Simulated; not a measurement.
# Cu4Te6Hf2, a composed functional: a self-consistent calculation at fixed positions

Program: an electronic-structure code (development build), plane waves with its own PAW datasets. The cell is strained, with displaced atoms. It was generated, and needn't be a real material.

## Input

Lengths are in Å, energies in eV and positions fractional. Keys for the starting density, mixing and convergence are left out.

```yaml
crystal:
  lattice:
    - [-0.00565, 4.051416, -0.011028]
    - [10.301521, -2.039776, 0.005721]
    - [0.917502, 0.018222, -7.21843]
  atoms:
    - { symbol: Cu, position: [0.95069, 0.909528, 0.158428] }
    - { symbol: Cu, position: [0.055951, 0.084453, 0.854743] }
    - { symbol: Te, position: [0.405537, 0.841357, 0.370026] }
    - { symbol: Te, position: [0.589353, 0.160277, 0.637528] }
    - { symbol: Te, position: [0.24961, 0.495265, 0.789546] }
    - { symbol: Te, position: [0.73971, 0.504484, 0.221227] }
    - { symbol: Cu, position: [0.274545, 0.580849, 0.441785] }
    - { symbol: Cu, position: [0.700274, 0.431868, 0.574826] }
    - { symbol: Te, position: [0.900838, 0.833495, 0.816273] }
    - { symbol: Te, position: [0.090874, 0.160005, 0.185305] }
    - { symbol: Hf, position: [0.343207, 0.706649, 0.049456] }
    - { symbol: Hf, position: [0.634712, 0.301729, 0.952144] }
kpoints:
  mp_grid: { grid: [5, 2, 3], shift: [0.0, 0.5, 0.0] }
magnetization:
  spin_polarized: false
scf:
  occupations: { method: fermi_dirac, width: 0.1141 }
  lower_state_search: "off"
hamiltonian:
  pseudopotentials: { kind: paw }
  xc: { exchange: rpw86, correlation: pbe }
basis:
  ecutwfc: 420
```

## Result

- Free energy: -100393.2832 eV per cell, -8366.1069 eV per atom (its zero depends on the PAW datasets)
- Energy extrapolated to zero smearing: -100393.2452 eV per cell
- Valence electrons: 224
- k-points at the start of the run: 15
- Spin: not polarised

Electrons near each atom are the smooth valence density's integral over a sphere (radii in Å: Cu 1.40, Te 1.40, Hf 1.40). The spheres may overlap, only waves up to 11 Å⁻¹ are summed, and the values aren't ionic charges.

| Atom | Electrons |
|---|---|
| Cu 1 | 18.64 |
| Cu 2 | 18.60 |
| Te 3 | 14.19 |
| Te 4 | 14.16 |
| Te 5 | 14.28 |
| Te 6 | 14.23 |
| Cu 7 | 18.55 |
| Cu 8 | 18.56 |
| Te 9 | 14.22 |
| Te 10 | 14.23 |
| Hf 11 | 23.87 |
| Hf 12 | 23.87 |

Long-wave Fourier components of the smooth valence density, as its integral over the cell times exp(-iG·r), in electrons:

| h k l | d, Å | Re | Im |
|---|---|---|---|
| 0 1 0 | 10.216 | -14.2 | 2.50 |
| 0 0 1 | 7.218 | 31.8 | 0.81 |
| 0 1 1 | 6.280 | 54.5 | -4.28 |
| 0 1 -1 | 5.574 | -7.69 | 0.91 |
| 0 2 0 | 5.108 | 2.25 | 0.52 |
| 0 2 1 | 4.442 | -33.2 | 4.22 |
| 1 -1 0 | 3.977 | 2.17 | -4.68 |
| 1 0 0 | 3.971 | -2.39 | -2.77 |
| 0 2 -1 | 3.942 | -35.2 | 0.94 |
| 0 0 2 | 3.609 | 5.23 | -0.06 |
| 0 1 2 | 3.546 | -30.9 | 2.81 |
| 1 0 1 | 3.524 | 8.31 | -3.86 |
| 1 -1 -1 | 3.512 | 14.3 | -2.31 |
| 1 -2 0 | 3.487 | 75.2 | 6.07 |

This state isn't known to be the ground state.
